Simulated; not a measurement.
# Ag2La2Sb4, a composed functional: a self-consistent calculation at fixed positions

Program: an electronic-structure code (development build), plane waves with its own PAW datasets. The cell is disordered. It was generated, and needn't be a real material.

## Input

Lengths are in Å, energies in eV and positions fractional. Keys for the starting density, mixing and convergence are left out.

```yaml
crystal:
  lattice:
    - [5.562145, -0.164737, 0.029448]
    - [0.317579, 5.667798, 0.233314]
    - [-0.394147, 0.801558, 6.799957]
  atoms:
    - { symbol: Ag, position: [0.335493, 0.072754, 0.788593] }
    - { symbol: Ag, position: [0.485211, 0.52603, 0.031718] }
    - { symbol: La, position: [0.980757, 0.720583, 0.189521] }
    - { symbol: La, position: [0.575799, 0.567496, 0.57501] }
    - { symbol: Sb, position: [0.250636, 0.249587, 0.357087] }
    - { symbol: Sb, position: [0.480923, 0.943652, 0.185784] }
    - { symbol: Sb, position: [0.068271, 0.486876, 0.809859] }
    - { symbol: Sb, position: [0.83743, 0.008095, 0.712706] }
kpoints:
  mp_grid: { grid: [3, 3, 3], shift: [0.5, 0.0, 0.0] }
magnetization:
  spin_polarized: false
scf:
  occupations: { method: fermi_dirac }
  lower_state_search: "off"
hamiltonian:
  pseudopotentials: { kind: paw }
  xc: { exchange: r2scan, correlation: pbesol }
basis:
  ecutwfc: 500
```

## Result

- Free energy: -53810.2344 eV per cell, -6726.2793 eV per atom (its zero depends on the PAW datasets)
- Energy extrapolated to zero smearing: -53810.1632 eV per cell
- Valence electrons: 120
- k-points at the start of the run: 14
- Spin: not polarised

Electrons near each atom are the smooth valence density's integral over a sphere (radii in Å: Ag 1.40, La 1.40, Sb 1.40). The spheres may overlap, only waves up to 11 Å⁻¹ are summed, and the values aren't ionic charges.

| Atom | Electrons |
|---|---|
| Ag 1 | 18.13 |
| Ag 2 | 18.15 |
| La 3 | 8.29 |
| La 4 | 8.29 |
| Sb 5 | 13.29 |
| Sb 6 | 13.41 |
| Sb 7 | 13.21 |
| Sb 8 | 13.15 |

Long-wave Fourier components of the smooth valence density, as its integral over the cell times exp(-iG·r), in electrons:

| h k l | d, Å | Re | Im |
|---|---|---|---|
| 0 0 1 | 6.764 | 15.4 | 12.0 |
| 0 1 0 | 5.610 | 1.83 | -3.65 |
| 1 0 0 | 5.553 | -18.8 | -19.9 |
| 0 1 1 | 4.692 | -1.21 | 15.2 |
| 1 0 -1 | 4.425 | -8.10 | -17.1 |
| 1 0 1 | 4.170 | -14.5 | 8.35 |
| 0 1 -1 | 4.021 | -16.9 | 3.50 |
| 1 1 0 | 4.019 | -20.4 | -0.34 |
| 1 -1 0 | 3.878 | 14.4 | 0.34 |
| 1 -1 -1 | 3.606 | -5.11 | 2.56 |
| 1 1 1 | 3.563 | 3.51 | 1.43 |
| 0 0 2 | 3.382 | -25.0 | -1.51 |
| 1 1 -1 | 3.356 | 7.55 | -1.46 |
| 1 -1 1 | 3.166 | -5.74 | -4.13 |

This state isn't known to be the ground state.
